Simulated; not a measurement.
# SbPt6Ba2Ca, a composed functional: a self-consistent calculation at fixed positions

Program: an electronic-structure code (development build), plane waves with its own PAW datasets. The cell is a known structure type with other elements put in, at an estimated volume. It was generated, and needn't be a real material.

## Input

Lengths are in Å, energies in eV and positions fractional. Keys for the starting density, mixing and convergence are left out.

```yaml
crystal:
  lattice:
    - [0.0, 4.584536, 4.584536]
    - [4.584536, 0.0, 4.584536]
    - [4.584536, 4.584536, 0.0]
  atoms:
    - { symbol: Sb, position: [0.0, 0.0, 0.0] }
    - { symbol: Pt, position: [0.767, 0.233, 0.233] }
    - { symbol: Pt, position: [0.233, 0.767, 0.233] }
    - { symbol: Pt, position: [0.233, 0.767, 0.767] }
    - { symbol: Pt, position: [0.767, 0.233, 0.767] }
    - { symbol: Pt, position: [0.233, 0.233, 0.767] }
    - { symbol: Pt, position: [0.767, 0.767, 0.233] }
    - { symbol: Ba, position: [0.25, 0.25, 0.25] }
    - { symbol: Ba, position: [0.75, 0.75, 0.75] }
    - { symbol: Ca, position: [0.5, 0.5, 0.5] }
kpoints:
  mp_grid: { grid: [4, 4, 4], shift: [0.0, 0.0, 0.0] }
magnetization:
  spin_polarized: false
scf:
  occupations: { method: gaussian, width: 0.1176 }
  lower_state_search: "off"
hamiltonian:
  pseudopotentials: { kind: paw }
  xc: { exchange: r2scan, correlation: pbe }
basis:
  ecutwfc: 500
```

## Result

- Free energy: -95446.1945 eV per cell, -9544.6195 eV per atom (its zero depends on the PAW datasets)
- Energy extrapolated to zero smearing: -95446.1764 eV per cell
- Valence electrons: 153
- k-points at the start of the run: 8
- Spin: not polarised

Electrons near each atom are the smooth valence density's integral over a sphere (radii in Å: Sb 1.40, Pt 1.40, Ba 1.40, Ca 1.40). The spheres may overlap, only waves up to 11 Å⁻¹ are summed, and the values aren't ionic charges.

| Atom | Electrons |
|---|---|
| Sb 1 | 16.35 |
| Pt 2 | 17.51 |
| Pt 3 | 17.51 |
| Pt 4 | 17.51 |
| Pt 5 | 17.51 |
| Pt 6 | 17.51 |
| Pt 7 | 17.51 |
| Ba 8 | 7.48 |
| Ba 9 | 7.48 |
| Ca 10 | 9.55 |

Long-wave Fourier components of the smooth valence density, as its integral over the cell times exp(-iG·r), in electrons:

| h k l | d, Å | Re | Im |
|---|---|---|---|
| 0 0 1 | 5.294 | 14.0 | 0.00 |
| 0 1 0 | 5.294 | 14.0 | 0.00 |
| 1 0 0 | 5.294 | 14.0 | 0.00 |
| 1 1 1 | 5.294 | 14.0 | 0.00 |
| 0 1 1 | 4.585 | 36.4 | 0.00 |
| 1 0 1 | 4.585 | 36.4 | 0.00 |
| 1 1 0 | 4.585 | 36.4 | 0.00 |
| 0 1 -1 | 3.242 | 0.83 | 0.00 |
| 1 0 -1 | 3.242 | 0.83 | 0.00 |
| 1 1 2 | 3.242 | 0.83 | 0.00 |
| 1 2 1 | 3.242 | 0.83 | 0.00 |
| 1 -1 0 | 3.242 | 0.83 | 0.00 |
| 2 1 1 | 3.242 | 0.83 | 0.00 |
| 0 1 2 | 2.765 | 0.94 | 0.00 |

This state isn't known to be the ground state.
